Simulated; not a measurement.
# Sr2Fe4S6, PBE: a self-consistent calculation at fixed positions

Program: an electronic-structure code (development build), plane waves with its own PAW datasets. The cell is a known structure type with other elements put in, then strained and with its atoms displaced. It was generated, and needn't be a real material.

## Input

Lengths are in Å, energies in eV and positions fractional. Keys for the starting density, mixing and convergence are left out.

```yaml
crystal:
  lattice:
    - [4.255585, 5.426052, -0.010577]
    - [4.316185, -5.473496, 0.010221]
    - [0.000214, 0.009799, -5.172276]
  atoms:
    - { symbol: Sr, position: [0.690719, 0.305562, 0.784497] }
    - { symbol: Sr, position: [0.312888, 0.680353, 0.223357] }
    - { symbol: Fe, position: [0.842555, 0.81996, 0.035099] }
    - { symbol: Fe, position: [0.152258, 0.173899, 0.488434] }
    - { symbol: Fe, position: [0.176265, 0.164452, 0.002439] }
    - { symbol: Fe, position: [0.864713, 0.838806, 0.442155] }
    - { symbol: S, position: [0.595997, 0.836208, 0.753635] }
    - { symbol: S, position: [0.411436, 0.146977, 0.216775] }
    - { symbol: S, position: [0.811589, 0.599105, 0.260132] }
    - { symbol: S, position: [0.133149, 0.425661, 0.72135] }
    - { symbol: S, position: [0.122136, 0.887295, 0.720803] }
    - { symbol: S, position: [0.881736, 0.095967, 0.265067] }
kpoints:
  mp_grid: { grid: [3, 3, 4], shift: [0.0, 0.5, 0.5] }
magnetization:
  spin_polarized: false
scf:
  occupations: { method: fermi_dirac }
  lower_state_search: "off"
hamiltonian:
  pseudopotentials: { kind: paw }
  xc: pbe
basis:
  ecutwfc: 420
```

## Result

- Free energy: -30430.0502 eV per cell, -2535.8375 eV per atom (its zero depends on the PAW datasets)
- Energy extrapolated to zero smearing: -30429.8602 eV per cell
- Valence electrons: 120
- k-points at the start of the run: 18
- Spin: not polarised

Electrons near each atom are the smooth valence density's integral over a sphere (radii in Å: Sr 1.40, Fe 1.40, S 1.32). The spheres may overlap, only waves up to 11 Å⁻¹ are summed, and the values aren't ionic charges.

| Atom | Electrons |
|---|---|
| Sr 1 | 7.96 |
| Sr 2 | 7.94 |
| Fe 3 | 16.69 |
| Fe 4 | 16.23 |
| Fe 5 | 16.13 |
| Fe 6 | 17.10 |
| S 7 | 5.32 |
| S 8 | 5.59 |
| S 9 | 6.23 |
| S 10 | 5.41 |
| S 11 | 5.43 |
| S 12 | 5.83 |

Long-wave Fourier components of the smooth valence density, as the integral over the cell of the density times exp(-iG·r), in electrons:

| h k l | d, Å | Re | Im |
|---|---|---|---|
| 0 1 0 | 6.774 | 27.4 | 1.25 |
| 1 0 0 | 6.701 | 31.2 | -0.77 |
| 1 -1 0 | 5.449 | 47.2 | -2.91 |
| 0 0 1 | 5.172 | 2.09 | -9.38 |
| 1 1 0 | 4.286 | -18.4 | 0.94 |
| 0 1 -1 | 4.115 | -10.5 | 5.20 |
| 0 1 1 | 4.106 | 8.98 | -4.07 |
| 1 0 1 | 4.099 | -4.56 | -3.32 |
| 1 0 -1 | 4.090 | -7.00 | 5.11 |
| 1 -1 1 | 3.759 | -1.24 | -14.0 |
| 1 -1 -1 | 3.744 | -0.75 | 7.17 |
| 0 2 0 | 3.387 | -31.2 | -1.48 |
| 1 -2 0 | 3.358 | 28.0 | -3.86 |
| 2 0 0 | 3.351 | -24.8 | 1.21 |

This state isn't known to be the ground state. Spin polarisation was switched off, and a magnetic state may lie much lower.
